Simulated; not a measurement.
# W8, r2SCAN: a self-consistent calculation at fixed positions

Program: an electronic-structure code (development build), plane waves with its own PAW datasets. The cell is strained, with displaced atoms. It was generated, and needn't be a real material.

## Input

Lengths are in Å, energies in eV and positions fractional. Keys for the starting density, mixing and convergence are left out.

```yaml
crystal:
  lattice:
    - [1.513012, 1.630341, 5.060103]
    - [4.827358, -1.570613, 1.570684]
    - [3.34857, 3.209674, -3.463915]
  atoms:
    - { symbol: W, position: [0.004009, 0.004459, 0.009522] }
    - { symbol: W, position: [0.994245, 0.001136, 0.492063] }
    - { symbol: W, position: [0.998219, 0.48941, 0.246154] }
    - { symbol: W, position: [0.015787, 0.487058, 0.756154] }
    - { symbol: W, position: [0.503344, 0.496828, 0.018849] }
    - { symbol: W, position: [0.5122, 0.512827, 0.506881] }
    - { symbol: W, position: [0.491371, 0.995094, 0.248573] }
    - { symbol: W, position: [0.492829, 0.004561, 0.748319] }
kpoints:
  mp_grid: { grid: [4, 4, 4], shift: [0.5, 0.0, 0.5] }
magnetization:
  spin_polarized: false
scf:
  occupations: { method: fermi_dirac, width: 0.0655 }
  lower_state_search: "off"
hamiltonian:
  pseudopotentials: { kind: paw }
  xc: r2scan
basis:
  ecutwfc: 500
```

## Result

- Free energy: -83176.4239 eV per cell, -10397.0530 eV per atom (its zero depends on the PAW datasets)
- Energy extrapolated to zero smearing: -83176.3967 eV per cell
- Valence electrons: 112
- k-points at the start of the run: 32
- Spin: not polarised

Electrons near each atom are the smooth valence density's integral over a sphere (radii in Å: W 1.40). The spheres may overlap, only waves up to 11 Å⁻¹ are summed, and the values aren't ionic charges.

| Atom | Electrons |
|---|---|
| W 1 | 12.39 |
| W 2 | 12.38 |
| W 3 | 12.37 |
| W 4 | 12.40 |
| W 5 | 12.40 |
| W 6 | 12.38 |
| W 7 | 12.45 |
| W 8 | 12.33 |

Long-wave Fourier components of the smooth valence density, as its integral over the cell times exp(-iG·r), in electrons:

| h k l | d, Å | Re | Im |
|---|---|---|---|
| 0 0 1 | 5.340 | 0.61 | -2.09 |
| 1 0 0 | 4.679 | 0.00 | -0.83 |
| 1 1 0 | 4.582 | -0.08 | -3.61 |
| 0 1 0 | 4.538 | 0.08 | -1.25 |
| 1 0 -1 | 4.338 | -0.34 | -0.82 |
| 0 1 1 | 4.185 | 0.04 | -1.57 |
| 1 1 -1 | 3.501 | 0.89 | 2.28 |
| 1 1 1 | 3.455 | -1.85 | -1.03 |
| 1 0 1 | 3.038 | 1.27 | -1.18 |
| 0 1 -1 | 3.013 | -0.96 | -0.67 |
| 1 -1 -1 | 2.865 | 0.06 | 0.64 |
| 1 0 -2 | 2.766 | 0.11 | -0.46 |
| 0 1 2 | 2.714 | 0.11 | 2.66 |
| 2 1 0 | 2.692 | 0.14 | 3.01 |

This state isn't known to be the ground state.
